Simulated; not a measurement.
# La3Rb, a composed functional: a self-consistent calculation at fixed positions

Program: an electronic-structure code (development build), plane waves with its own PAW datasets. The cell is a known structure type with other elements put in, then strained and with its atoms displaced. It was generated, and needn't be a real material.

## Input

Lengths are in Å, energies in eV and positions fractional. Keys for the starting density, mixing and convergence are left out.

```yaml
crystal:
  lattice:
    - [5.437713, -0.009019, -0.007666]
    - [-0.009019, 5.4649, 0.010124]
    - [-0.007666, 0.010124, 5.441569]
  atoms:
    - { symbol: La, position: [0.040176, 0.533189, 0.522659] }
    - { symbol: La, position: [0.492068, 0.036041, 0.50437] }
    - { symbol: La, position: [0.477984, 0.503519, 0.047801] }
    - { symbol: Rb, position: [0.010877, 0.060392, 0.925536] }
kpoints:
  mp_grid: { grid: [2, 2, 2], shift: [0, 0, 0] }
magnetization:
  spin_polarized: false
scf:
  occupations: { method: fermi_dirac, width: 0.021 }
hamiltonian:
  pseudopotentials: { kind: paw }
  xc:
    exchange: pbe
    correlation: pbe
    exx: { coeff: 0.117, omega: 0.315 }
basis:
  ecutwfc: 420
```

## Result

The hybrid ran on the mesh above. Its free energy and density were then corrected to a 4×4×4 mesh, by adding the change that a PBE run showed between the two meshes.

- Free energy: -22022.5406 eV per cell, -5505.6352 eV per atom (its zero depends on the PAW datasets)
- Valence electrons: 42
- k-points at the start of the run: 8
- Spin: not polarised

Electrons near each atom are the smooth valence density's integral over a sphere (radii in Å: La 1.40, Rb 1.40). The spheres may overlap, only waves up to 11 Å⁻¹ are summed, and the values aren't ionic charges.

| Atom | Electrons |
|---|---|
| La 1 | 8.22 |
| La 2 | 8.21 |
| La 3 | 8.21 |
| Rb 4 | 7.54 |

Long-wave Fourier components of the smooth valence density, as its integral over the cell times exp(-iG·r), in electrons:

| h k l | d, Å | Re | Im |
|---|---|---|---|
| 0 1 0 | 5.465 | -1.51 | -2.49 |
| 0 0 1 | 5.441 | -1.98 | 2.05 |
| 1 0 0 | 5.438 | -1.16 | -3.89 |
| 0 1 1 | 3.863 | -0.11 | 1.71 |
| 1 -1 0 | 3.861 | -0.29 | 1.25 |
| 1 0 -1 | 3.852 | -0.39 | -3.94 |
| 0 1 -1 | 3.849 | -1.65 | -4.68 |
| 1 1 0 | 3.848 | -0.08 | 1.80 |
| 1 0 1 | 3.841 | -0.12 | 5.16 |
| 1 -1 -1 | 3.156 | 16.4 | 2.91 |
| 1 1 1 | 3.143 | 16.1 | -3.95 |
| 1 -1 1 | 3.142 | 15.5 | 2.68 |
| 1 1 -1 | 3.141 | 14.7 | -3.64 |
| 0 2 0 | 2.732 | 12.0 | -5.39 |

This state isn't known to be the ground state.
